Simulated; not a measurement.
# Cm2Si4, r2SCAN: a self-consistent calculation at fixed positions

Program: an electronic-structure code (development build), plane waves with its own PAW datasets. The cell is strained, with displaced atoms. It was generated, and needn't be a real material.

## Input

Lengths are in Å, energies in eV and positions fractional. Keys for the starting density, mixing and convergence are left out.

```yaml
crystal:
  lattice:
    - [-0.010094, 4.010001, -0.035459]
    - [4.049127, -0.010094, -0.014154]
    - [2.044017, 2.061333, -6.884098]
  atoms:
    - { symbol: Cm, position: [0.024922, 0.999509, 0.007985] }
    - { symbol: Cm, position: [0.752599, 0.251935, 0.517916] }
    - { symbol: Si, position: [0.421918, 0.45137, 0.152063] }
    - { symbol: Si, position: [0.170511, 0.6687, 0.669658] }
    - { symbol: Si, position: [0.306248, 0.856432, 0.357626] }
    - { symbol: Si, position: [0.58787, 0.58525, 0.8284] }
kpoints:
  mp_grid: { grid: [5, 5, 3], shift: [0.5, 0.0, 0.0] }
magnetization:
  spin_polarized: true
scf:
  occupations: { method: fermi_dirac }
hamiltonian:
  pseudopotentials: { kind: paw }
  xc: r2scan
basis:
  ecutwfc: 500
```

## Result

- Free energy: -34957.7366 eV per cell, -5826.2894 eV per atom (its zero depends on the PAW datasets)
- Energy extrapolated to zero smearing: -34957.6858 eV per cell
- Valence electrons: 52
- k-points at the start of the run: 38
- Spin: collinear
- Total spin moment of the cell: about 0.0 μB

Electrons near each atom are the smooth valence density's integral over a sphere (radii in Å: Cm 1.40, Si 1.40). The spheres may overlap, only waves up to 11 Å⁻¹ are summed, and the values aren't ionic charges. The spin moments are the program's own, from other spheres that don't overlap.

| Atom | Electrons | Spin moment, μB |
|---|---|---|
| Cm 1 | 15.45 | -6.66 |
| Cm 2 | 15.47 | 6.67 |
| Si 3 | 3.67 | 0.02 |
| Si 4 | 3.95 | -0.01 |
| Si 5 | 3.72 | -0.01 |
| Si 6 | 3.90 | 0.01 |

Long-wave Fourier components of the smooth valence density, as its integral over the cell times exp(-iG·r), in electrons:

| h k l | d, Å | Re | Im |
|---|---|---|---|
| 0 0 1 | 6.858 | -0.12 | 1.49 |
| 0 1 1 | 3.891 | 9.69 | 7.99 |
| 0 1 0 | 3.876 | 8.59 | -8.34 |
| 1 0 1 | 3.867 | 6.86 | -11.2 |
| 1 0 0 | 3.830 | 8.94 | 6.72 |
| 0 0 2 | 3.429 | 18.9 | -3.51 |
| 0 1 2 | 3.042 | 7.55 | -9.82 |
| 1 0 2 | 3.042 | 11.5 | 6.77 |
| 0 1 -1 | 3.021 | 8.27 | 10.1 |
| 1 0 -1 | 2.988 | 10.2 | -10.0 |
| 1 -1 0 | 2.856 | -0.09 | -1.54 |
| 1 1 1 | 2.842 | -0.11 | -0.54 |
| 1 -1 1 | 2.644 | 17.7 | -2.51 |
| 1 1 2 | 2.642 | 17.4 | -4.30 |

This state isn't known to be the ground state. An open f shell has many self-consistent states, and a run often ends in a higher one.
